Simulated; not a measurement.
# Ba2Al2Ge2H2, r2SCAN: a self-consistent calculation at fixed positions

Program: an electronic-structure code (development build), plane waves with its own PAW datasets. The cell is disordered. It was generated, and needn't be a real material.

## Input

Lengths are in Å, energies in eV and positions fractional. Keys for the starting density, mixing and convergence are left out.

```yaml
crystal:
  lattice:
    - [5.943295, 1.327433, 0.261983]
    - [0.817655, 5.953574, 0.164177]
    - [1.488619, 0.424796, 5.459442]
  atoms:
    - { symbol: Ba, position: [0.592139, 0.689537, 0.718189] }
    - { symbol: Ba, position: [0.062668, 0.011105, 0.453731] }
    - { symbol: Al, position: [0.444518, 0.241031, 0.527775] }
    - { symbol: Al, position: [0.066502, 0.658589, 0.066649] }
    - { symbol: Ge, position: [0.733212, 0.445347, 0.200805] }
    - { symbol: Ge, position: [0.65047, 0.035583, 0.068571] }
    - { symbol: H, position: [0.38686, 0.533279, 0.168435] }
    - { symbol: H, position: [0.031169, 0.469913, 0.416314] }
kpoints:
  mp_grid: { grid: [4, 3, 4], shift: [0.5, 0.5, 0.5] }
magnetization:
  spin_polarized: false
scf:
  occupations: { method: fermi_dirac }
  lower_state_search: "off"
hamiltonian:
  pseudopotentials: { kind: paw }
  xc: r2scan
basis:
  ecutwfc: 500
```

## Result

- Free energy: -21646.8113 eV per cell, -2705.8514 eV per atom (its zero depends on the PAW datasets)
- Energy extrapolated to zero smearing: -21646.7573 eV per cell
- Valence electrons: 56
- k-points at the start of the run: 24
- Spin: not polarised

Electrons near each atom are the smooth valence density's integral over a sphere (radii in Å: Ba 1.40, Al 1.40, Ge 1.40, H 0.66). The spheres may overlap, only waves up to 11 Å⁻¹ are summed, and the values aren't ionic charges.

| Atom | Electrons |
|---|---|
| Ba 1 | 7.45 |
| Ba 2 | 7.42 |
| Al 3 | 1.88 |
| Al 4 | 1.91 |
| Ge 5 | 12.92 |
| Ge 6 | 12.75 |
| H 7 | 0.58 |
| H 8 | 0.60 |

Long-wave Fourier components of the smooth valence density, as its integral over the cell times exp(-iG·r), in electrons:

| h k l | d, Å | Re | Im |
|---|---|---|---|
| 0 1 0 | 5.630 | 2.10 | -1.25 |
| 1 0 0 | 5.472 | -7.82 | 21.3 |
| 0 0 1 | 5.386 | 6.62 | -13.7 |
| 1 1 0 | 4.780 | 3.75 | -5.18 |
| 1 0 1 | 4.544 | 1.24 | 10.4 |
| 1 1 1 | 4.194 | -5.72 | 4.48 |
| 0 1 1 | 3.951 | -6.75 | 1.73 |
| 0 1 -1 | 3.835 | 10.4 | -5.22 |
| 1 -1 0 | 3.408 | -3.55 | -2.38 |
| 1 0 -1 | 3.384 | -18.5 | 12.9 |
| 1 1 -1 | 3.168 | -2.90 | 12.6 |
| 1 -1 1 | 3.114 | -19.3 | 11.6 |
| 2 1 1 | 2.931 | -5.96 | -7.41 |
| 1 2 0 | 2.921 | -2.61 | 15.0 |

This state isn't known to be the ground state.
